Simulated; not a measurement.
# Fe2LuCo2, r2SCAN: a self-consistent calculation at fixed positions

Program: an electronic-structure code (development build), plane waves with its own PAW datasets. The cell is a known structure type with other elements put in, at an estimated volume. It was generated, and needn't be a real material.

## Input

Lengths are in Å, energies in eV and positions fractional. Keys for the starting density, mixing and convergence are left out.

```yaml
crystal:
  lattice:
    - [0.0, 3.692655, 0.0]
    - [3.692655, 0.0, 0.0]
    - [1.846328, 1.846328, -4.901026]
  atoms:
    - { symbol: Fe, position: [0.75, 0.25, 0.5] }
    - { symbol: Fe, position: [0.25, 0.75, 0.5] }
    - { symbol: Lu, position: [0.0, 0.0, 0.0] }
    - { symbol: Co, position: [0.375, 0.375, 0.25] }
    - { symbol: Co, position: [0.625, 0.625, 0.75] }
kpoints:
  mp_grid: { grid: [5, 5, 4], shift: [0.0, 0.0, 0.0] }
magnetization:
  spin_polarized: false
scf:
  occupations: { method: tetrahedron }
  lower_state_search: "off"
hamiltonian:
  pseudopotentials: { kind: paw }
  xc: r2scan
basis:
  ecutwfc: 500
```

## Result

- Free energy: -33976.0377 eV per cell, -6795.2075 eV per atom (its zero depends on the PAW datasets)
- Valence electrons: 91
- k-points at the start of the run: 33
- Spin: not polarised

Electrons near each atom are the smooth valence density's integral over a sphere (radii in Å: Fe 1.40, Lu 1.40, Co 1.39). The spheres may overlap, only waves up to 11 Å⁻¹ are summed, and the values aren't ionic charges.

| Atom | Electrons |
|---|---|
| Fe 1 | 16.39 |
| Fe 2 | 16.39 |
| Lu 3 | 22.93 |
| Co 4 | 17.35 |
| Co 5 | 17.35 |

Long-wave Fourier components of the smooth valence density, as its integral over the cell times exp(-iG·r), in electrons:

| h k l | d, Å | Re | Im |
|---|---|---|---|
| 0 0 1 | 4.901 | -6.67 | 0.00 |
| 0 1 0 | 3.456 | -0.52 | 0.00 |
| 1 0 0 | 3.456 | -0.52 | 0.00 |
| 0 1 1 | 3.456 | -0.52 | 0.00 |
| 1 0 1 | 3.456 | -0.52 | 0.00 |
| 1 1 1 | 2.611 | 18.0 | 0.00 |
| 1 -1 0 | 2.611 | 18.0 | 0.00 |
| 0 0 2 | 2.450 | 12.6 | 0.00 |
| 0 1 2 | 2.447 | 30.8 | 0.00 |
| 0 1 -1 | 2.447 | 30.8 | 0.00 |
| 1 0 2 | 2.447 | 30.8 | 0.00 |
| 1 0 -1 | 2.447 | 30.8 | 0.00 |
| 1 1 0 | 2.304 | 33.3 | 0.00 |
| 1 1 2 | 2.304 | 33.3 | 0.00 |

This state isn't known to be the ground state.
